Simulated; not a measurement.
# EuIn2Pb2, r2SCAN: a self-consistent calculation at fixed positions

Program: an electronic-structure code (development build), plane waves with its own PAW datasets. The cell is a known structure type with other elements put in, at an estimated volume. It was generated, and needn't be a real material.

## Input

Lengths are in Å, energies in eV and positions fractional. Keys for the starting density, mixing and convergence are left out.

```yaml
crystal:
  lattice:
    - [2.392727, 4.144323, 0.0]
    - [-2.392727, 4.144323, 0.0]
    - [0.0, 0.0, 8.312653]
  atoms:
    - { symbol: Eu, position: [0.0, 0.0, 0.0] }
    - { symbol: In, position: [0.33333, 0.33334, 0.2684] }
    - { symbol: In, position: [0.66667, 0.66666, 0.7316] }
    - { symbol: Pb, position: [0.33333, 0.33334, 0.6383] }
    - { symbol: Pb, position: [0.66667, 0.66666, 0.3617] }
kpoints:
  mp_grid: { grid: [4, 4, 2], shift: [0.0, 0.0, 0.5] }
magnetization:
  spin_polarized: false
scf:
  occupations: { method: fermi_dirac, width: 0.1296 }
  lower_state_search: standard
hamiltonian:
  pseudopotentials: { kind: paw }
  xc: r2scan
basis:
  ecutwfc: 500
```

## Result

- Free energy: -43838.6092 eV per cell, -8767.7218 eV per atom (its zero depends on the PAW datasets)
- Energy extrapolated to zero smearing: -43838.4526 eV per cell
- Valence electrons: 71
- k-points at the start of the run: 16 (the crystal's symmetry wasn't imposed)
- Spin: not polarised

Electrons near each atom are the smooth valence density's integral over a sphere (radii in Å: Eu 1.40, In 1.40, Pb 1.40). The spheres may overlap, only waves up to 11 Å⁻¹ are summed, and the values aren't ionic charges.

| Atom | Electrons |
|---|---|
| Eu 1 | 14.61 |
| In 2 | 11.55 |
| In 3 | 11.55 |
| Pb 4 | 12.11 |
| Pb 5 | 12.11 |

Long-wave Fourier components of the smooth valence density, as its integral over the cell times exp(-iG·r), in electrons:

| h k l | d, Å | Re | Im |
|---|---|---|---|
| 0 0 1 | 8.313 | -3.80 | 0.00 |
| 0 0 2 | 4.156 | -9.81 | 0.00 |
| 0 1 0 | 4.144 | -7.31 | 0.00 |
| 1 0 0 | 4.144 | -7.30 | 0.00 |
| 1 1 0 | 4.144 | -7.30 | 0.00 |
| 0 1 1 | 3.709 | 14.7 | 0.00 |
| 0 1 -1 | 3.709 | 21.4 | 0.00 |
| 1 0 1 | 3.709 | 14.7 | 0.00 |
| 1 0 -1 | 3.709 | 21.4 | 0.00 |
| 1 1 1 | 3.709 | 21.4 | 0.00 |
| 1 1 -1 | 3.709 | 14.7 | 0.00 |
| 0 1 2 | 2.935 | 8.24 | 0.00 |
| 0 1 -2 | 2.935 | 27.5 | 0.00 |
| 1 0 2 | 2.935 | 8.24 | 0.00 |

This state isn't known to be the ground state.
